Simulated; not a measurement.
# Cs4Gd4Zn4Se12, PBE: a self-consistent calculation at fixed positions

Program: an electronic-structure code (development build), plane waves with its own PAW datasets. The cell is a slab in vacuum. It was generated, and needn't be a real material.

## Input

Lengths are in Å, energies in eV and positions fractional. Keys for the starting density, mixing and convergence are left out.

```yaml
crystal:
  lattice:
    - [11.28814, 0.0, 0.0]
    - [0.142205, 8.144562, 0.0]
    - [0.0, 0.0, 24.38446755]
  atoms:
    - { symbol: Cs, position: [0.754062, 0.526935, 0.39921148] }
    - { symbol: Cs, position: [0.774765, 0.635323, 0.56952175] }
    - { symbol: Cs, position: [0.265544, 0.614983, 0.48181257] }
    - { symbol: Cs, position: [0.270588, 0.722369, 0.65141745] }
    - { symbol: Gd, position: [0.003581, 0.017848, 0.35626124], spin: 7.0 }
    - { symbol: Gd, position: [0.00826, 0.127328, 0.52394927], spin: 7.0 }
    - { symbol: Gd, position: [0.500962, 0.011896, 0.35673419], spin: -7.0 }
    - { symbol: Gd, position: [0.518569, 0.127222, 0.52682171], spin: -7.0 }
    - { symbol: Zn, position: [0.758507, 0.987181, 0.44678878] }
    - { symbol: Zn, position: [0.776096, 0.104313, 0.61326779] }
    - { symbol: Zn, position: [0.258251, 0.139698, 0.43406013] }
    - { symbol: Zn, position: [0.275585, 0.258667, 0.60003873] }
    - { symbol: Se, position: [0.949589, 0.848715, 0.46288706] }
    - { symbol: Se, position: [0.968497, 0.962105, 0.63081479] }
    - { symbol: Se, position: [0.457332, 0.310975, 0.41869308] }
    - { symbol: Se, position: [0.460608, 0.405136, 0.58588717] }
    - { symbol: Se, position: [0.06781, 0.295055, 0.41906031] }
    - { symbol: Se, position: [0.080212, 0.404722, 0.58805744] }
    - { symbol: Se, position: [0.573558, 0.843837, 0.46135116] }
    - { symbol: Se, position: [0.582452, 0.948518, 0.6292232] }
    - { symbol: Se, position: [0.753728, 0.117101, 0.34858256] }
    - { symbol: Se, position: [0.768162, 0.232633, 0.5143949] }
    - { symbol: Se, position: [0.256531, 0.912031, 0.3641207] }
    - { symbol: Se, position: [0.275328, 0.022433, 0.53131883] }
kpoints:
  mp_grid: { grid: [2, 3, 1], shift: [0.5, 0.5, 0.0] }
magnetization:
  spin_polarized: true
scf:
  occupations: { method: fermi_dirac }
hamiltonian:
  pseudopotentials: { kind: paw }
  xc: pbe
efield:
  axis: 3
  dipole_correction: true
basis:
  ecutwfc: 420
```

## Result

- Free energy: -138944.4889 eV per cell, -5789.3537 eV per atom (its zero depends on the PAW datasets)
- Energy extrapolated to zero smearing: -138944.3440 eV per cell
- Valence electrons: 348
- k-points at the start of the run: 3
- Spin: collinear

Electrons near each atom are the smooth valence density's integral over a sphere (radii in Å: Cs 1.40, Gd 1.40, Zn 1.40, Se 1.40). The spheres may overlap, only waves up to 11 Å⁻¹ are summed, and the values aren't ionic charges. The spin moments are the program's own, from other spheres that don't overlap.

| Atom | Electrons | Spin moment, μB |
|---|---|---|
| Cs 1 | 6.69 | 0.00 |
| Cs 2 | 6.68 | 0.00 |
| Cs 3 | 6.69 | 0.00 |
| Cs 4 | 6.67 | 0.00 |
| Gd 5 | 15.63 | 6.76 |
| Gd 6 | 15.64 | 6.88 |
| Gd 7 | 15.62 | -6.78 |
| Gd 8 | 15.66 | -6.87 |
| Zn 9 | 11.28 | 0.00 |
| Zn 10 | 11.05 | 0.00 |
| Zn 11 | 11.19 | 0.00 |
| Zn 12 | 11.13 | 0.00 |
| Se 13 | 15.07 | -0.02 |
| Se 14 | 14.92 | -0.02 |
| Se 15 | 14.97 | 0.03 |
| Se 16 | 15.02 | 0.01 |
| Se 17 | 15.04 | -0.02 |
| Se 18 | 14.97 | -0.01 |
| Se 19 | 15.06 | 0.02 |
| Se 20 | 14.91 | 0.02 |
| Se 21 | 15.02 | 0.00 |
| Se 22 | 15.11 | 0.00 |
| Se 23 | 15.04 | 0.00 |
| Se 24 | 15.10 | 0.00 |

Long-wave Fourier components of the smooth valence density, as its integral over the cell times exp(-iG·r), in electrons:

| h k l | d, Å | Re | Im |
|---|---|---|---|
| 0 0 1 | 24.384 | -286 | -15.0 |
| 0 0 2 | 12.192 | 140 | 14.9 |
| 1 0 0 | 11.286 | -0.91 | 1.67 |
| 1 0 1 | 10.242 | 3.95 | -0.19 |
| 1 0 -1 | 10.242 | -1.92 | -1.34 |
| 1 0 2 | 8.282 | -3.65 | -0.77 |
| 1 0 -2 | 8.282 | 1.46 | 0.20 |
| 0 1 0 | 8.145 | 115 | -65.0 |
| 0 0 3 | 8.128 | 2.37 | 0.12 |
| 0 1 1 | 7.725 | -90.3 | 30.7 |
| 0 1 -1 | 7.725 | -82.9 | 85.5 |
| 0 1 2 | 6.772 | 22.1 | -5.17 |
| 0 1 -2 | 6.772 | 27.6 | -73.2 |
| 1 1 0 | 6.660 | -0.85 | 21.5 |

This state isn't known to be the ground state.
